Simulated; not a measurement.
# O10Sr2CsTa3, PBE: a self-consistent calculation at fixed positions

Program: an electronic-structure code (development build), plane waves with its own PAW datasets. The cell is strained, with displaced atoms. It was generated, and needn't be a real material.

## Input

Lengths are in Å, energies in eV and positions fractional. Keys for the starting density, mixing and convergence are left out.

```yaml
crystal:
  lattice:
    - [4.01061449, -0.01053224, 0.00272019]
    - [-0.01053224, 4.01873473, -0.00052285]
    - [0.01083882, -0.00208334, 15.94261558]
  atoms:
    - { symbol: O, position: [0.99995279, 0.49692764, 0.25695229] }
    - { symbol: O, position: [0.50221342, 0.99522557, 0.25726269] }
    - { symbol: O, position: [0.00541095, 0.50083643, 0.74275479] }
    - { symbol: O, position: [0.49761069, 0.005038, 0.74236333] }
    - { symbol: Sr, position: [0.50176191, 0.50516609, 0.14384164] }
    - { symbol: Sr, position: [0.49665614, 0.50103531, 0.85497678] }
    - { symbol: O, position: [0.99773299, 0.9996725, 0.39576131] }
    - { symbol: O, position: [0.9998142, 0.99438099, 0.60319437] }
    - { symbol: Cs, position: [0.49740407, 0.49777922, 0.49986951] }
    - { symbol: Ta, position: [0.99675432, 0.00075901, 0.28361803] }
    - { symbol: Ta, position: [0.99932453, 0.99952399, 0.71843809] }
    - { symbol: O, position: [0.99943824, 0.00160303, 0.12794819] }
    - { symbol: O, position: [0.99829681, 0.99942413, 0.87186365] }
    - { symbol: O, position: [0.00349423, 0.50285599, 0.99986756] }
    - { symbol: O, position: [0.49803901, 0.00197939, 0.99955162] }
    - { symbol: Ta, position: [0.99731725, 0.004369, 0.99991602] }
kpoints:
  mp_grid: { grid: [5, 5, 2], shift: [0.5, 0.5, 0.5] }
magnetization:
  spin_polarized: false
scf:
  occupations: { method: fermi_dirac }
  lower_state_search: "off"
hamiltonian:
  pseudopotentials: { kind: paw }
  xc: pbe
basis:
  ecutwfc: 420
```

## Result

- Free energy: -48252.0469 eV per cell, -3015.7529 eV per atom (its zero depends on the PAW datasets)
- Energy extrapolated to zero smearing: -48252.0469 eV per cell
- Valence electrons: 128
- k-points at the start of the run: 25
- Spin: not polarised

Electrons near each atom are the smooth valence density's integral over a sphere (radii in Å: O 0.95, Sr 1.40, Cs 1.40, Ta 1.40). The spheres may overlap, only waves up to 11 Å⁻¹ are summed, and the values aren't ionic charges.

| Atom | Electrons |
|---|---|
| O 1 | 5.74 |
| O 2 | 5.74 |
| O 3 | 5.74 |
| O 4 | 5.75 |
| Sr 5 | 8.00 |
| Sr 6 | 8.01 |
| O 7 | 5.71 |
| O 8 | 5.66 |
| Cs 9 | 6.68 |
| Ta 10 | 11.77 |
| Ta 11 | 11.67 |
| O 12 | 5.66 |
| O 13 | 5.67 |
| O 14 | 5.76 |
| O 15 | 5.77 |
| Ta 16 | 11.69 |

Long-wave Fourier components of the smooth valence density, as the integral over the cell of the density times exp(-iG·r), in electrons:

| h k l | d, Å | Re | Im |
|---|---|---|---|
| 0 0 1 | 15.943 | 20.3 | 0.07 |
| 0 0 2 | 7.971 | -15.2 | 0.26 |
| 0 0 3 | 5.314 | 11.7 | -0.25 |
| 0 1 0 | 4.019 | 29.0 | 0.04 |
| 1 0 0 | 4.011 | 29.0 | 0.01 |
| 0 0 4 | 3.986 | 24.8 | -0.41 |
| 0 1 -1 | 3.897 | 0.83 | -0.14 |
| 0 1 1 | 3.897 | 1.02 | -0.17 |
| 1 0 1 | 3.891 | 1.59 | -0.08 |
| 1 0 -1 | 3.888 | 0.33 | -0.02 |
| 0 1 -2 | 3.589 | -5.63 | -0.38 |
| 0 1 2 | 3.588 | -5.15 | 0.08 |
| 1 0 2 | 3.585 | -5.40 | 0.12 |
| 1 0 -2 | 3.581 | -5.38 | -0.28 |

This state isn't known to be the ground state.
